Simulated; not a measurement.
# Li2TeGeO6, PBE: a self-consistent calculation at fixed positions

Program: an electronic-structure code (development build), plane waves with its own PAW datasets. The cell is a crystal's, with a point defect. It was generated, and needn't be a real material.

## Input

Lengths are in Å, energies in eV and positions fractional. Keys for the starting density, mixing and convergence are left out.

```yaml
crystal:
  lattice:
    - [2.543985, 4.411488, 0.01313]
    - [-2.528045, 4.402285, 0.025992]
    - [-0.017614, -2.916321, 4.86376]
  atoms:
    - { symbol: Li, position: [0.280349, 0.265199, 0.879618] }
    - { symbol: Te, position: [0.042634, 0.035504, 0.110408] }
    - { symbol: Ge, position: [0.504742, 0.493394, 0.529689] }
    - { symbol: Li, position: [0.845891, 0.81929, 0.484276] }
    - { symbol: O, position: [0.878367, 0.576742, 0.693528] }
    - { symbol: O, position: [0.181678, 0.856131, 0.740905] }
    - { symbol: O, position: [0.592824, 0.22904, 0.745249] }
    - { symbol: O, position: [0.107276, 0.436038, 0.248894] }
    - { symbol: O, position: [0.746354, 0.074775, 0.271836] }
    - { symbol: O, position: [0.473135, 0.715538, 0.289058] }
kpoints:
  mp_grid: { grid: [4, 4, 4], shift: [0.0, 0.5, 0.5] }
magnetization:
  spin_polarized: false
scf:
  occupations: { method: fermi_dirac }
  lower_state_search: "off"
hamiltonian:
  pseudopotentials: { kind: paw }
  xc: pbe
total_charge: -2
basis:
  ecutwfc: 420
```

## Result

- Free energy: -15070.2642 eV per cell, -1507.0264 eV per atom (its zero depends on the PAW datasets)
- Energy extrapolated to zero smearing: -15070.2641 eV per cell
- Valence electrons: 74
- k-points at the start of the run: 32
- Spin: not polarised

Electrons near each atom are the smooth valence density's integral over a sphere (radii in Å: Li 1.40, Te 1.40, Ge 1.40, O 0.95). The spheres may overlap, only waves up to 11 Å⁻¹ are summed, and the values aren't ionic charges.

| Atom | Electrons |
|---|---|
| Li 1 | 3.36 |
| Te 2 | 14.44 |
| Ge 3 | 13.70 |
| Li 4 | 4.98 |
| O 5 | 5.72 |
| O 6 | 5.76 |
| O 7 | 5.70 |
| O 8 | 5.78 |
| O 9 | 5.78 |
| O 10 | 5.72 |

Long-wave Fourier components of the smooth valence density, as its integral over the cell times exp(-iG·r), in electrons:

| h k l | d, Å | Re | Im |
|---|---|---|---|
| 0 0 1 | 4.877 | -6.96 | -4.28 |
| 1 0 0 | 4.216 | 1.37 | -0.07 |
| 0 1 0 | 4.214 | -1.04 | -1.04 |
| 1 1 -1 | 4.209 | 1.69 | -2.55 |
| 1 1 0 | 3.790 | 18.6 | 0.65 |
| 1 0 -1 | 3.772 | 17.7 | -0.65 |
| 0 1 -1 | 3.749 | 18.8 | 1.52 |
| 0 1 1 | 2.822 | 15.2 | -12.3 |
| 1 0 1 | 2.813 | 13.6 | -11.6 |
| 1 1 -2 | 2.802 | 11.5 | 6.93 |
| 2 1 -1 | 2.546 | 4.10 | -1.76 |
| 1 2 -1 | 2.538 | 12.1 | 1.61 |
| 1 -1 0 | 2.536 | 10.7 | -0.76 |
| 1 1 1 | 2.448 | -5.91 | -4.47 |

This state isn't known to be the ground state.
